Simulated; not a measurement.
# Mo2Al2B2, a composed functional: a self-consistent calculation at fixed positions

Program: an electronic-structure code (development build), plane waves with its own PAW datasets. The cell is strained, with displaced atoms. It was generated, and needn't be a real material.

## Input

Lengths are in Å, energies in eV and positions fractional. Keys for the starting density, mixing and convergence are left out.

```yaml
crystal:
  lattice:
    - [3.223534, -0.014927, -0.025221]
    - [1.64425, -6.906321, -0.15886]
    - [0.024393, -0.064999, -3.150452]
  atoms:
    - { symbol: Mo, position: [0.404844, 0.180666, 0.748767] }
    - { symbol: Mo, position: [0.576292, 0.818397, 0.237176] }
    - { symbol: Al, position: [0.189866, 0.602377, 0.758603] }
    - { symbol: Al, position: [0.792244, 0.397321, 0.245177] }
    - { symbol: B, position: [0.96232, 0.071458, 0.262946] }
    - { symbol: B, position: [0.028185, 0.928844, 0.747512] }
kpoints:
  mp_grid: { grid: [6, 3, 6], shift: [0.0, 0.5, 0.0] }
magnetization:
  spin_polarized: false
scf:
  occupations: { method: gaussian, width: 0.1253 }
  lower_state_search: "off"
hamiltonian:
  pseudopotentials: { kind: paw }
  xc: { exchange: { rpw86: 0.2, rpbe: 0.8 }, correlation: lyp }
basis:
  ecutwfc: 420
```

## Result

- Free energy: -11336.0864 eV per cell, -1889.3477 eV per atom (its zero depends on the PAW datasets)
- Energy extrapolated to zero smearing: -11336.0807 eV per cell
- Valence electrons: 40
- k-points at the start of the run: 56
- Spin: not polarised

Electrons near each atom are the smooth valence density's integral over a sphere (radii in Å: Mo 1.40, Al 1.40, B 1.15). The spheres may overlap, only waves up to 11 Å⁻¹ are summed, and the values aren't ionic charges.

| Atom | Electrons |
|---|---|
| Mo 1 | 12.97 |
| Mo 2 | 12.97 |
| Al 3 | 2.57 |
| Al 4 | 2.57 |
| B 5 | 3.25 |
| B 6 | 3.26 |

Long-wave Fourier components of the smooth valence density, as the integral over the cell of the density times exp(-iG·r), in electrons:

| h k l | d, Å | Re | Im |
|---|---|---|---|
| 0 1 0 | 6.894 | 11.4 | 0.02 |
| 0 2 0 | 3.447 | -8.90 | -0.07 |
| 0 0 1 | 3.148 | 0.51 | 0.03 |
| 1 1 0 | 3.145 | -10.1 | -0.73 |
| 1 0 0 | 3.132 | -10.6 | -0.72 |
| 0 1 1 | 2.910 | 11.9 | 0.72 |
| 0 1 -1 | 2.820 | -11.4 | 0.59 |
| 1 2 0 | 2.650 | 3.59 | 0.17 |
| 1 -1 0 | 2.628 | 2.79 | 0.11 |
| 0 2 1 | 2.374 | 7.11 | 0.48 |
| 0 3 0 | 2.298 | -10.1 | -0.09 |
| 0 2 -1 | 2.278 | -7.20 | 0.36 |
| 1 1 1 | 2.252 | -6.83 | -0.68 |
| 1 0 1 | 2.227 | 5.24 | 0.52 |

This state isn't known to be the ground state.
